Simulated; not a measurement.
# Ce2Si4O8Cl2, r2SCAN: a self-consistent calculation at fixed positions

Program: an electronic-structure code (development build), plane waves with its own PAW datasets. The cell is a known structure type with other elements put in, at an estimated volume. It was generated, and needn't be a real material.

## Input

Lengths are in Å, energies in eV and positions fractional. Keys for the starting density, mixing and convergence are left out.

```yaml
crystal:
  lattice:
    - [4.50786772, 0.0, 0.0]
    - [2.16655353, 6.68701177, 0.0]
    - [0.12030198, 1.20711138, 8.5963299]
  atoms:
    - { symbol: Ce, position: [0.21114, 0.03249, 0.22181] }
    - { symbol: Ce, position: [0.78886, 0.96751, 0.77819] }
    - { symbol: Si, position: [0.4408, 0.435, 0.1949] }
    - { symbol: Si, position: [0.5592, 0.565, 0.8051] }
    - { symbol: O, position: [0.8346, 0.8483, 0.0807] }
    - { symbol: O, position: [0.1654, 0.1517, 0.9193] }
    - { symbol: O, position: [0.6331, 0.2357, 0.2106] }
    - { symbol: O, position: [0.3669, 0.7643, 0.7894] }
    - { symbol: O, position: [0.5192, 0.6263, 0.1823] }
    - { symbol: O, position: [0.4808, 0.3737, 0.8177] }
    - { symbol: Si, position: [0.8354, 0.6489, 0.1497] }
    - { symbol: Si, position: [0.1646, 0.3511, 0.8503] }
    - { symbol: O, position: [0.097, 0.4624, 0.1772] }
    - { symbol: O, position: [0.903, 0.5376, 0.8228] }
    - { symbol: Cl, position: [0.8532, 0.7973, 0.4572] }
    - { symbol: Cl, position: [0.1468, 0.2027, 0.5428] }
kpoints:
  mp_grid: { grid: [4, 3, 2], shift: [0.0, 0.5, 0.5] }
magnetization:
  spin_polarized: false
scf:
  occupations: { method: fermi_dirac }
  lower_state_search: standard
hamiltonian:
  pseudopotentials: { kind: paw }
  xc: r2scan
basis:
  ecutwfc: 500
```

## Result

- Free energy: -22456.1995 eV per cell, -1403.5125 eV per atom (its zero depends on the PAW datasets)
- Energy extrapolated to zero smearing: -22455.8019 eV per cell
- Valence electrons: 102
- k-points at the start of the run: 12
- Spin: not polarised

Electrons near each atom are the smooth valence density's integral over a sphere (radii in Å: Ce 1.40, Si 1.40, O 0.95, Cl 1.28). The spheres may overlap, only waves up to 11 Å⁻¹ are summed, and the values aren't ionic charges.

| Atom | Electrons |
|---|---|
| Ce 1 | 9.24 |
| Ce 2 | 9.24 |
| Si 3 | 8.81 |
| Si 4 | 8.81 |
| O 5 | 5.96 |
| O 6 | 5.96 |
| O 7 | 6.02 |
| O 8 | 6.02 |
| O 9 | 6.21 |
| O 10 | 6.21 |
| Si 11 | 8.62 |
| Si 12 | 8.62 |
| O 13 | 6.22 |
| O 14 | 6.22 |
| Cl 15 | 6.20 |
| Cl 16 | 6.20 |

Long-wave Fourier components of the smooth valence density, as its integral over the cell times exp(-iG·r), in electrons:

| h k l | d, Å | Re | Im |
|---|---|---|---|
| 0 0 1 | 8.596 | 20.2 | 0.00 |
| 0 1 0 | 6.622 | 1.94 | 0.00 |
| 0 1 1 | 5.639 | -6.52 | 0.00 |
| 0 1 -1 | 4.925 | -4.72 | 0.00 |
| 0 0 2 | 4.298 | -25.4 | 0.00 |
| 1 0 0 | 4.287 | 4.24 | 0.00 |
| 1 1 0 | 4.247 | -6.73 | 0.00 |
| 1 1 1 | 3.901 | -0.07 | 0.00 |
| 1 0 -1 | 3.883 | -1.20 | 0.00 |
| 0 1 2 | 3.859 | 8.03 | 0.00 |
| 1 0 1 | 3.791 | -4.02 | 0.00 |
| 1 1 -1 | 3.721 | 1.27 | 0.00 |
| 0 1 -2 | 3.396 | 4.22 | 0.00 |
| 0 2 0 | 3.311 | -0.14 | 0.00 |

This state isn't known to be the ground state.
